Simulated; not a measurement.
# GdH2, r2SCAN: a self-consistent calculation at fixed positions

Program: an electronic-structure code (development build), plane waves with its own PAW datasets. The cell is a crystal's, with a point defect. It was generated, and needn't be a real material.

## Input

Lengths are in Å, energies in eV and positions fractional. Keys for the starting density, mixing and convergence are left out.

```yaml
crystal:
  lattice:
    - [0.033593, 2.672924, 2.66349]
    - [2.690897, -0.005247, 2.702331]
    - [2.69607, 2.716938, -0.010421]
  atoms:
    - { symbol: Gd, position: [0.999359, 0.971126, 0.995911] }
    - { symbol: H, position: [0.223799, 0.244229, 0.26656] }
    - { symbol: H, position: [0.738535, 0.772905, 0.75543] }
kpoints:
  mp_grid: { grid: [6, 6, 6], shift: [0.5, 0.5, 0.5] }
magnetization:
  spin_polarized: false
scf:
  occupations: { method: gaussian, width: 0.01 }
  lower_state_search: standard
hamiltonian:
  pseudopotentials: { kind: paw }
  xc: r2scan
basis:
  ecutwfc: 500
```

## Result

- Free energy: -9372.2282 eV per cell, -3124.0761 eV per atom (its zero depends on the PAW datasets)
- Energy extrapolated to zero smearing: -9372.2281 eV per cell
- Valence electrons: 20
- k-points at the start of the run: 108
- Spin: not polarised

Electrons near each atom are the smooth valence density's integral over a sphere (radii in Å: Gd 1.40, H 0.66). The spheres may overlap, only waves up to 11 Å⁻¹ are summed, and the values aren't ionic charges.

| Atom | Electrons |
|---|---|
| Gd 1 | 15.85 |
| H 2 | 0.70 |
| H 3 | 0.70 |

Long-wave Fourier components of the smooth valence density, as the integral over the cell of the density times exp(-iG·r), in electrons:

| h k l | d, Å | Re | Im |
|---|---|---|---|
| 0 0 1 | 3.126 | 10.9 | 0.28 |
| 0 1 0 | 3.118 | 10.9 | 1.96 |
| 1 1 1 | 3.110 | 10.5 | 2.27 |
| 1 0 0 | 3.058 | 10.8 | 0.06 |
| 1 0 1 | 2.697 | 8.12 | 0.21 |
| 1 1 0 | 2.688 | 7.94 | 1.68 |
| 0 1 1 | 2.676 | 7.87 | 2.16 |
| 0 1 -1 | 1.921 | 7.12 | 0.99 |
| 1 1 2 | 1.914 | 6.98 | 1.39 |
| 1 2 1 | 1.907 | 6.62 | 2.31 |
| 2 1 1 | 1.887 | 6.83 | 1.40 |
| 1 0 -1 | 1.886 | 6.96 | 0.04 |
| 1 -1 0 | 1.886 | 6.86 | -0.92 |
| 1 0 2 | 1.638 | 4.56 | 0.25 |

This state isn't known to be the ground state. Spin polarisation was switched off, and a magnetic state may lie much lower.
